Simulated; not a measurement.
# Tb4Sb3O4, PBE: a self-consistent calculation at fixed positions

Program: an electronic-structure code (development build), plane waves with its own PAW datasets. The cell is a known structure type with other elements put in, then strained and with its atoms displaced. It was generated, and needn't be a real material.

## Input

Lengths are in Å, energies in eV and positions fractional. Keys for the starting density, mixing and convergence are left out.

```yaml
crystal:
  lattice:
    - [-8.650157, -0.106099, -0.057076]
    - [-0.050281, -4.083755, -0.034398]
    - [0.068541, 2.097071, 6.272485]
  atoms:
    - { symbol: Tb, position: [0.995261, 0.013875, 0.000532] }
    - { symbol: Tb, position: [0.496515, 0.999612, 0.02363] }
    - { symbol: Tb, position: [0.758117, 0.677782, 0.371803] }
    - { symbol: Tb, position: [0.23503, 0.689658, 0.376203] }
    - { symbol: Sb, position: [0.647825, 0.348946, 0.708454] }
    - { symbol: Sb, position: [0.357628, 0.354059, 0.712635] }
    - { symbol: Sb, position: [0.995479, 0.310738, 0.616953] }
    - { symbol: O, position: [0.758856, 0.096221, 0.186493] }
    - { symbol: O, position: [0.242385, 0.09985, 0.179984] }
    - { symbol: O, position: [0.007726, 0.583199, 0.173774] }
    - { symbol: O, position: [0.501535, 0.615446, 0.241974] }
kpoints:
  mp_grid: { grid: [2, 5, 3], shift: [0.0, 0.0, 0.5] }
magnetization:
  spin_polarized: false
scf:
  occupations: { method: fermi_dirac }
  lower_state_search: "off"
hamiltonian:
  pseudopotentials: { kind: paw }
  xc: pbe
basis:
  ecutwfc: 420
```

## Result

- Free energy: -61490.2195 eV per cell, -5590.0200 eV per atom (its zero depends on the PAW datasets)
- Energy extrapolated to zero smearing: -61488.7374 eV per cell
- Valence electrons: 145
- k-points at the start of the run: 16
- Spin: not polarised

Electrons near each atom are the smooth valence density's integral over a sphere (radii in Å: Tb 1.40, Sb 1.40, O 0.95). The spheres may overlap, only waves up to 11 Å⁻¹ are summed, and the values aren't ionic charges.

| Atom | Electrons |
|---|---|
| Tb 1 | 16.88 |
| Tb 2 | 16.86 |
| Tb 3 | 16.89 |
| Tb 4 | 16.87 |
| Sb 5 | 13.31 |
| Sb 6 | 13.32 |
| Sb 7 | 13.16 |
| O 8 | 5.61 |
| O 9 | 5.60 |
| O 10 | 5.62 |
| O 11 | 5.58 |

Long-wave Fourier components of the smooth valence density, as its integral over the cell times exp(-iG·r), in electrons:

| h k l | d, Å | Re | Im |
|---|---|---|---|
| 1 0 0 | 8.648 | 0.00 | 0.64 |
| 0 0 1 | 6.254 | 1.13 | -13.2 |
| 1 0 -1 | 5.100 | -4.09 | 5.04 |
| 1 0 1 | 5.036 | -4.51 | -6.02 |
| 2 0 0 | 4.324 | 6.02 | 0.57 |
| 0 1 -1 | 3.901 | 0.90 | 0.70 |
| 0 1 0 | 3.862 | -0.27 | -3.02 |
| 1 1 -1 | 3.593 | 3.04 | -3.39 |
| 2 0 -1 | 3.579 | 38.2 | -16.3 |
| 1 1 0 | 3.551 | 3.59 | -0.60 |
| 2 0 1 | 3.535 | 34.5 | 19.6 |
| 1 -1 1 | 3.520 | 3.85 | 4.15 |
| 1 -1 0 | 3.501 | 1.65 | -0.59 |
| 0 0 2 | 3.127 | -5.51 | -8.61 |

This state isn't known to be the ground state.
